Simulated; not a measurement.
# N6Ta2Cs2, PBEsol with spin-orbit coupling: a self-consistent calculation at fixed positions

Program: an electronic-structure code (development build), plane waves with its own PAW datasets. The cell is a known structure type with other elements put in, then strained and with its atoms displaced. It was generated, and needn't be a real material.

## Input

Lengths are in Å, energies in eV and positions fractional. Keys for the starting density, mixing and convergence are left out.

```yaml
crystal:
  lattice:
    - [3.15569, 5.420291, -0.013378]
    - [-3.170603, 5.428901, 0.020241]
    - [-0.027915, 0.00329, 5.12912]
  atoms:
    - { symbol: "N", position: [0.159348, 0.160637, 0.240272] }
    - { symbol: "N", position: [0.833446, 0.322386, 0.767191] }
    - { symbol: "N", position: [0.670757, 0.159411, 0.246993] }
    - { symbol: "N", position: [0.849337, 0.847657, 0.74951] }
    - { symbol: "N", position: [0.159906, 0.697887, 0.272818] }
    - { symbol: "N", position: [0.322744, 0.852035, 0.722949] }
    - { symbol: Ta, position: [0.977639, 0.010049, 0.998165] }
    - { symbol: Ta, position: [0.99777, 0.009511, 0.495352] }
    - { symbol: Cs, position: [0.33894, 0.333147, 0.755978] }
    - { symbol: Cs, position: [0.655353, 0.683065, 0.276047] }
kpoints:
  mp_grid: { grid: [4, 4, 4], shift: [0.0, 0.5, 0.0] }
magnetization:
  noncollinear: true
  spin_orbit: true
scf:
  occupations: { method: fermi_dirac }
hamiltonian:
  pseudopotentials: { kind: paw_fr }
  xc: pbesol
basis:
  ecutwfc: 420
```

## Result

- Free energy: -33101.9983 eV per cell, -3310.1998 eV per atom (its zero depends on the PAW datasets)
- Energy extrapolated to zero smearing: -33101.8384 eV per cell
- Valence electrons: 74
- k-points at the start of the run: 32
- Spin: spinor wavefunctions, with every site's spin moment under 0.01 μB

Electrons near each atom are the smooth valence density's integral over a sphere (radii in Å: N 1.02, Ta 1.40, Cs 1.40). The spheres may overlap, only waves up to 11 Å⁻¹ are summed, and the values aren't ionic charges.

| Atom | Electrons |
|---|---|
| N 1 | 4.54 |
| N 2 | 4.57 |
| N 3 | 4.57 |
| N 4 | 4.65 |
| N 5 | 4.58 |
| N 6 | 4.49 |
| Ta 7 | 11.79 |
| Ta 8 | 11.81 |
| Cs 9 | 6.71 |
| Cs 10 | 6.71 |

Long-wave Fourier components of the smooth valence density, as its integral over the cell times exp(-iG·r), in electrons:

| h k l | d, Å | Re | Im |
|---|---|---|---|
| 0 1 0 | 5.471 | 21.3 | -1.06 |
| 1 0 0 | 5.458 | 18.9 | 1.35 |
| 1 1 0 | 5.425 | 20.1 | 0.44 |
| 0 0 1 | 5.129 | -1.31 | -0.13 |
| 0 1 1 | 3.761 | 1.92 | -3.20 |
| 1 0 -1 | 3.754 | -0.49 | 1.39 |
| 1 1 1 | 3.729 | -1.79 | 1.41 |
| 1 1 -1 | 3.724 | 1.39 | 1.30 |
| 0 1 -1 | 3.724 | -1.92 | -1.88 |
| 1 0 1 | 3.722 | 1.46 | 1.78 |
| 1 -1 0 | 3.163 | 13.6 | 1.39 |
| 1 2 0 | 3.143 | 13.7 | -0.26 |
| 2 1 0 | 3.136 | 13.4 | 1.55 |
| 0 2 0 | 2.736 | 0.02 | -0.33 |

A later search on this cell and these settings reached a lower state, so the state above isn't the ground state.
